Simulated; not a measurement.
# Cr3Co12, a composed functional: a self-consistent calculation at fixed positions

Program: an electronic-structure code (development build), plane waves with its own PAW datasets. The cell is a known structure type with other elements put in, at an estimated volume. It was generated, and needn't be a real material.

## Input

Lengths are in Å, energies in eV and positions fractional. Keys for the starting density, mixing and convergence are left out.

```yaml
crystal:
  lattice:
    - [4.826173, 0.0, 0.0]
    - [2.413086, -8.147337, 0.0]
    - [0.859801, 0.0, -4.70455]
  atoms:
    - { symbol: Cr, position: [0.28855, 0.2735, 0.1911] }
    - { symbol: Cr, position: [0.56205, 0.7265, 0.1911] }
    - { symbol: Co, position: [0.2655, 0.0, 0.0048] }
    - { symbol: Cr, position: [0.7728, 0.0, 0.8505] }
    - { symbol: Co, position: [0.6177, 0.0, 0.3647] }
    - { symbol: Co, position: [0.8149, 0.2366, 0.0771] }
    - { symbol: Co, position: [0.0515, 0.7634, 0.0771] }
    - { symbol: Co, position: [0.4526, 0.2454, 0.6757] }
    - { symbol: Co, position: [0.698, 0.7546, 0.6757] }
    - { symbol: Co, position: [0.0236, 0.153, 0.5442] }
    - { symbol: Co, position: [0.1766, 0.847, 0.5442] }
    - { symbol: Co, position: [0.8379, 0.4672, 0.4379] }
    - { symbol: Co, position: [0.3051, 0.5328, 0.4379] }
    - { symbol: Co, position: [0.9929, 0.4924, 0.924] }
    - { symbol: Co, position: [0.4853, 0.5076, 0.924] }
kpoints:
  mp_grid: { grid: [4, 3, 4], shift: [0.0, 0.0, 0.5] }
magnetization:
  spin_polarized: false
scf:
  occupations: { method: fermi_dirac }
  lower_state_search: "off"
hamiltonian:
  pseudopotentials: { kind: paw }
  xc: { exchange: r2scan, correlation: pbe }
basis:
  ecutwfc: 500
```

## Result

- Free energy: -71705.8772 eV per cell, -4780.3918 eV per atom (its zero depends on the PAW datasets)
- Energy extrapolated to zero smearing: -71705.3770 eV per cell
- Valence electrons: 246
- k-points at the start of the run: 24
- Spin: not polarised

Electrons near each atom are the smooth valence density's integral over a sphere (radii in Å: Cr 1.40, Co 1.39). The spheres may overlap, only waves up to 11 Å⁻¹ are summed, and the values aren't ionic charges.

| Atom | Electrons |
|---|---|
| Cr 1 | 13.71 |
| Cr 2 | 13.71 |
| Co 3 | 16.75 |
| Cr 4 | 13.86 |
| Co 5 | 16.76 |
| Co 6 | 16.80 |
| Co 7 | 16.80 |
| Co 8 | 16.74 |
| Co 9 | 16.74 |
| Co 10 | 16.82 |
| Co 11 | 16.82 |
| Co 12 | 16.75 |
| Co 13 | 16.75 |
| Co 14 | 16.85 |
| Co 15 | 16.85 |

Long-wave Fourier components of the smooth valence density, as its integral over the cell times exp(-iG·r), in electrons:

| h k l | d, Å | Re | Im |
|---|---|---|---|
| 0 1 0 | 8.147 | -0.21 | 0.00 |
| 0 0 1 | 4.705 | 3.63 | -0.75 |
| 1 1 0 | 4.558 | 0.81 | 0.95 |
| 1 0 0 | 4.558 | 0.81 | 0.95 |
| 0 1 1 | 4.074 | -3.26 | 2.43 |
| 0 1 -1 | 4.074 | -3.26 | -2.43 |
| 0 2 0 | 4.074 | 6.58 | 0.00 |
| 1 0 1 | 3.599 | -3.16 | 2.11 |
| 1 1 1 | 3.599 | -3.16 | 2.11 |
| 1 2 0 | 3.575 | 2.10 | 2.13 |
| 1 -1 0 | 3.575 | 2.10 | 2.13 |
| 0 2 1 | 3.080 | 1.97 | 3.90 |
| 0 2 -1 | 3.080 | 1.97 | -3.90 |
| 1 2 1 | 3.052 | 5.49 | 6.59 |

This state isn't known to be the ground state.
